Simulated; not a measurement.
# YB2Ir3, PBE with spin-orbit coupling: a self-consistent calculation at fixed positions

Program: an electronic-structure code (development build), plane waves with its own PAW datasets. The cell is a known structure type with other elements put in, at an estimated volume. It was generated, and needn't be a real material.

## Input

Lengths are in Å, energies in eV and positions fractional. Keys for the starting density, mixing and convergence are left out.

```yaml
crystal:
  lattice:
    - [5.53152797, 0.0, 0.0]
    - [-2.76576348, 4.79044881, 0.0]
    - [0.0, 0.0, 3.05591465]
  atoms:
    - { symbol: "Y", position: [0.0, 0.0, 0.0] }
    - { symbol: B, position: [0.3333, 0.6667, 0.0] }
    - { symbol: B, position: [0.6666, 0.3333, 0.0] }
    - { symbol: Ir, position: [0.5, 0.0, 0.5], spin: 1, spin_axis: [1.0, 0.0, 0.0] }
    - { symbol: Ir, position: [0.5, 0.5, 0.5], spin: 1, spin_axis: [1.0, 0.0, 0.0] }
    - { symbol: Ir, position: [0.0, 0.5, 0.5], spin: 1, spin_axis: [1.0, 0.0, 0.0] }
kpoints:
  mp_grid: { grid: [4, 4, 6], shift: [0.0, 0.0, 0.5] }
magnetization:
  noncollinear: true
  spin_orbit: true
scf:
  occupations: { method: fermi_dirac, width: 0.0701 }
hamiltonian:
  pseudopotentials: { kind: paw_fr }
  xc: pbe
basis:
  ecutwfc: 420
```

## Result

- Free energy: -40066.7242 eV per cell, -6677.7874 eV per atom (its zero depends on the PAW datasets)
- Energy extrapolated to zero smearing: -40066.7082 eV per cell
- Valence electrons: 68
- k-points at the start of the run: 30
- Spin: spinor wavefunctions, with every site's spin moment under 0.01 μB

Electrons near each atom are the smooth valence density's integral over a sphere (radii in Å: Y 1.40, B 1.15, Ir 1.40). The spheres may overlap, only waves up to 11 Å⁻¹ are summed, and the values aren't ionic charges.

| Atom | Electrons |
|---|---|
| Y 1 | 8.94 |
| B 2 | 3.20 |
| B 3 | 3.20 |
| Ir 4 | 16.31 |
| Ir 5 | 16.31 |
| Ir 6 | 16.31 |

Long-wave Fourier components of the smooth valence density, as its integral over the cell times exp(-iG·r), in electrons:

| h k l | d, Å | Re | Im |
|---|---|---|---|
| 0 1 0 | 4.790 | -7.91 | 0.00 |
| 1 0 0 | 4.790 | -7.91 | 0.00 |
| 1 -1 0 | 4.790 | -7.91 | 0.00 |
| 0 0 1 | 3.056 | -22.2 | 0.00 |
| 1 1 0 | 2.766 | -2.23 | 0.00 |
| 1 -2 0 | 2.766 | -2.23 | 0.00 |
| 2 -1 0 | 2.766 | -2.23 | 0.00 |
| 0 1 1 | 2.576 | 11.6 | 0.00 |
| 0 1 -1 | 2.576 | 11.6 | 0.00 |
| 1 0 1 | 2.576 | 11.6 | 0.00 |
| 1 0 -1 | 2.576 | 11.6 | 0.00 |
| 1 -1 1 | 2.576 | 11.6 | 0.00 |
| 1 -1 -1 | 2.576 | 11.6 | 0.00 |
| 0 2 0 | 2.395 | 25.6 | 0.00 |

This state isn't known to be the ground state.
